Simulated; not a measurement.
# Er2Br2O2, PBE: a self-consistent calculation at fixed positions

Program: an electronic-structure code (development build), plane waves with its own PAW datasets. The cell is a known structure type with other elements put in, at an estimated volume. It was generated, and needn't be a real material.

## Input

Lengths are in Å, energies in eV and positions fractional. Keys for the starting density, mixing and convergence are left out.

```yaml
crystal:
  lattice:
    - [3.76807671, 0.0, 0.0]
    - [0.0, 3.76807671, 0.0]
    - [0.0, 0.0, 8.36171598]
  atoms:
    - { symbol: Er, position: [0.75, 0.75, 0.36724] }
    - { symbol: Er, position: [0.25, 0.25, 0.63276] }
    - { symbol: Br, position: [0.25, 0.25, 0.1718] }
    - { symbol: Br, position: [0.75, 0.75, 0.8282] }
    - { symbol: O, position: [0.75, 0.25, 0.5] }
    - { symbol: O, position: [0.25, 0.75, 0.5] }
kpoints:
  mp_grid: { grid: [5, 5, 2], shift: [0.0, 0.0, 0.0] }
magnetization:
  spin_polarized: false
scf:
  occupations: { method: fermi_dirac, width: 0.0253 }
hamiltonian:
  pseudopotentials: { kind: paw }
  xc: pbe
basis:
  ecutwfc: 420
```

## Result

- Free energy: -30882.7254 eV per cell, -5147.1209 eV per atom (its zero depends on the PAW datasets)
- Energy extrapolated to zero smearing: -30882.6807 eV per cell
- Valence electrons: 70
- k-points at the start of the run: 12
- Spin: not polarised

Electrons near each atom are the smooth valence density's integral over a sphere (radii in Å: Er 1.40, Br 1.40, O 0.95). The spheres may overlap, only waves up to 11 Å⁻¹ are summed, and the values aren't ionic charges.

| Atom | Electrons |
|---|---|
| Er 1 | 20.18 |
| Er 2 | 20.18 |
| Br 3 | 6.11 |
| Br 4 | 6.11 |
| O 5 | 5.75 |
| O 6 | 5.75 |

Long-wave Fourier components of the smooth valence density, as its integral over the cell times exp(-iG·r), in electrons:

| h k l | d, Å | Re | Im |
|---|---|---|---|
| 0 0 1 | 8.362 | -33.2 | 0.00 |
| 0 0 2 | 4.181 | 2.28 | 0.00 |
| 0 1 1 | 3.435 | 16.8 | 0.00 |
| 0 1 -1 | 3.435 | -16.8 | 0.00 |
| 1 0 1 | 3.435 | 16.8 | 0.00 |
| 1 0 -1 | 3.435 | -16.8 | 0.00 |
| 0 1 2 | 2.799 | -31.7 | 0.00 |
| 0 1 -2 | 2.799 | 31.7 | 0.00 |
| 1 0 2 | 2.799 | -31.7 | 0.00 |
| 1 0 -2 | 2.799 | 31.7 | 0.00 |
| 0 0 3 | 2.787 | 8.78 | 0.00 |
| 1 1 0 | 2.664 | -22.7 | 0.00 |
| 1 -1 0 | 2.664 | 22.7 | 0.00 |
| 1 1 1 | 2.539 | 7.48 | 0.00 |

This state isn't known to be the ground state.
